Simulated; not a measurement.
# Ba2H2F2, PBEsol: a self-consistent calculation at fixed positions

Program: an electronic-structure code (development build), plane waves with its own PAW datasets. The cell is a known structure type with other elements put in, at an estimated volume. It was generated, and needn't be a real material.

## Input

Lengths are in Å, energies in eV and positions fractional. Keys for the starting density, mixing and convergence are left out.

```yaml
crystal:
  lattice:
    - [4.120086, 0.0, 0.0]
    - [0.0, 4.120086, 0.0]
    - [0.0, 0.0, 6.713488]
  atoms:
    - { symbol: Ba, position: [0.0, 0.5, 0.19] }
    - { symbol: Ba, position: [0.5, 0.0, 0.81] }
    - { symbol: H, position: [0.0, 0.0, 0.0] }
    - { symbol: H, position: [0.5, 0.5, 0.0] }
    - { symbol: F, position: [0.0, 0.5, 0.68] }
    - { symbol: F, position: [0.5, 0.0, 0.32] }
kpoints:
  mp_grid: { grid: [5, 5, 3], shift: [0.0, 0.0, 0.0] }
magnetization:
  spin_polarized: false
scf:
  occupations: { method: fermi_dirac }
  lower_state_search: "off"
hamiltonian:
  pseudopotentials: { kind: paw }
  xc: pbesol
basis:
  ecutwfc: 420
```

## Result

- Free energy: -13363.6965 eV per cell, -2227.2828 eV per atom (its zero depends on the PAW datasets)
- Energy extrapolated to zero smearing: -13363.6965 eV per cell
- Valence electrons: 36
- k-points at the start of the run: 12
- Spin: not polarised

Electrons near each atom are the smooth valence density's integral over a sphere (radii in Å: Ba 1.40, H 0.66, F 0.96). The spheres may overlap, only waves up to 11 Å⁻¹ are summed, and the values aren't ionic charges.

| Atom | Electrons |
|---|---|
| Ba 1 | 7.38 |
| Ba 2 | 7.38 |
| H 3 | 0.69 |
| H 4 | 0.69 |
| F 5 | 6.62 |
| F 6 | 6.62 |

Long-wave Fourier components of the smooth valence density, as its integral over the cell times exp(-iG·r), in electrons:

| h k l | d, Å | Re | Im |
|---|---|---|---|
| 0 0 1 | 6.713 | 2.00 | 0.00 |
| 0 1 1 | 3.511 | 0.00 | -2.56 |
| 0 1 -1 | 3.511 | 0.00 | 2.56 |
| 1 0 1 | 3.511 | 0.00 | 2.56 |
| 1 0 -1 | 3.511 | 0.00 | -2.56 |
| 0 0 2 | 3.357 | -11.7 | 0.00 |
| 1 1 0 | 2.913 | -15.8 | 0.00 |
| 1 -1 0 | 2.913 | -15.8 | 0.00 |
| 1 1 1 | 2.672 | 3.96 | 0.00 |
| 1 1 -1 | 2.672 | 3.96 | 0.00 |
| 1 -1 1 | 2.672 | 3.96 | 0.00 |
| 1 -1 -1 | 2.672 | 3.96 | 0.00 |
| 0 1 2 | 2.602 | 0.00 | 11.3 |
| 0 1 -2 | 2.602 | 0.00 | -11.3 |

This state isn't known to be the ground state.
